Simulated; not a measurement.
# CsHgF3, PBE: a self-consistent calculation at fixed positions

Program: an electronic-structure code (development build), plane waves with its own PAW datasets. The cell is strained, with displaced atoms. It was generated, and needn't be a real material.

## Input

Lengths are in Å, energies in eV and positions fractional. Keys for the starting density, mixing and convergence are left out.

```yaml
crystal:
  lattice:
    - [4.675069, -0.009919, -0.006334]
    - [-0.009919, 4.670548, 0.005602]
    - [-0.006334, 0.005602, 4.682022]
  atoms:
    - { symbol: Cs, position: [0.976916, 0.023011, 0.944366] }
    - { symbol: Hg, position: [0.521384, 0.529946, 0.522575] }
    - { symbol: F, position: [0.997542, 0.443161, 0.48276] }
    - { symbol: F, position: [0.458593, 0.967166, 0.488975] }
    - { symbol: F, position: [0.481262, 0.502074, 0.003404] }
kpoints:
  mp_grid: { grid: [4, 4, 4], shift: [0.0, 0.0, 0.0] }
magnetization:
  spin_polarized: false
scf:
  occupations: { method: fermi_dirac, width: 0.0578 }
  lower_state_search: "off"
hamiltonian:
  pseudopotentials: { kind: paw }
  xc: pbe
basis:
  ecutwfc: 420
```

## Result

- Free energy: -21910.5584 eV per cell, -4382.1117 eV per atom (its zero depends on the PAW datasets)
- Energy extrapolated to zero smearing: -21910.5584 eV per cell
- Valence electrons: 50
- k-points at the start of the run: 36
- Spin: not polarised

Electrons near each atom are the smooth valence density's integral over a sphere (radii in Å: Cs 1.40, Hg 1.40, F 0.96). The spheres may overlap, only waves up to 11 Å⁻¹ are summed, and the values aren't ionic charges.

| Atom | Electrons |
|---|---|
| Cs 1 | 6.69 |
| Hg 2 | 18.42 |
| F 3 | 6.64 |
| F 4 | 6.67 |
| F 5 | 6.64 |

Long-wave Fourier components of the smooth valence density, as the integral over the cell of the density times exp(-iG·r), in electrons:

| h k l | d, Å | Re | Im |
|---|---|---|---|
| 0 0 1 | 4.682 | -17.1 | 2.86 |
| 1 0 0 | 4.675 | -16.6 | 0.62 |
| 0 1 0 | 4.670 | -16.5 | 1.34 |
| 1 0 -1 | 3.313 | 11.1 | 0.20 |
| 1 -1 0 | 3.311 | 11.3 | 4.12 |
| 0 1 1 | 3.311 | 10.0 | -2.38 |
| 1 0 1 | 3.304 | 9.98 | -1.36 |
| 0 1 -1 | 3.303 | 10.6 | -1.72 |
| 1 1 0 | 3.297 | 11.5 | -8.34 |
| 1 -1 -1 | 2.708 | 6.11 | -3.91 |
| 1 -1 1 | 2.699 | 5.83 | 2.42 |
| 1 1 -1 | 2.696 | 5.87 | 5.25 |
| 1 1 1 | 2.696 | 6.19 | 11.4 |
| 0 0 2 | 2.341 | 24.3 | -0.40 |

This state isn't known to be the ground state.
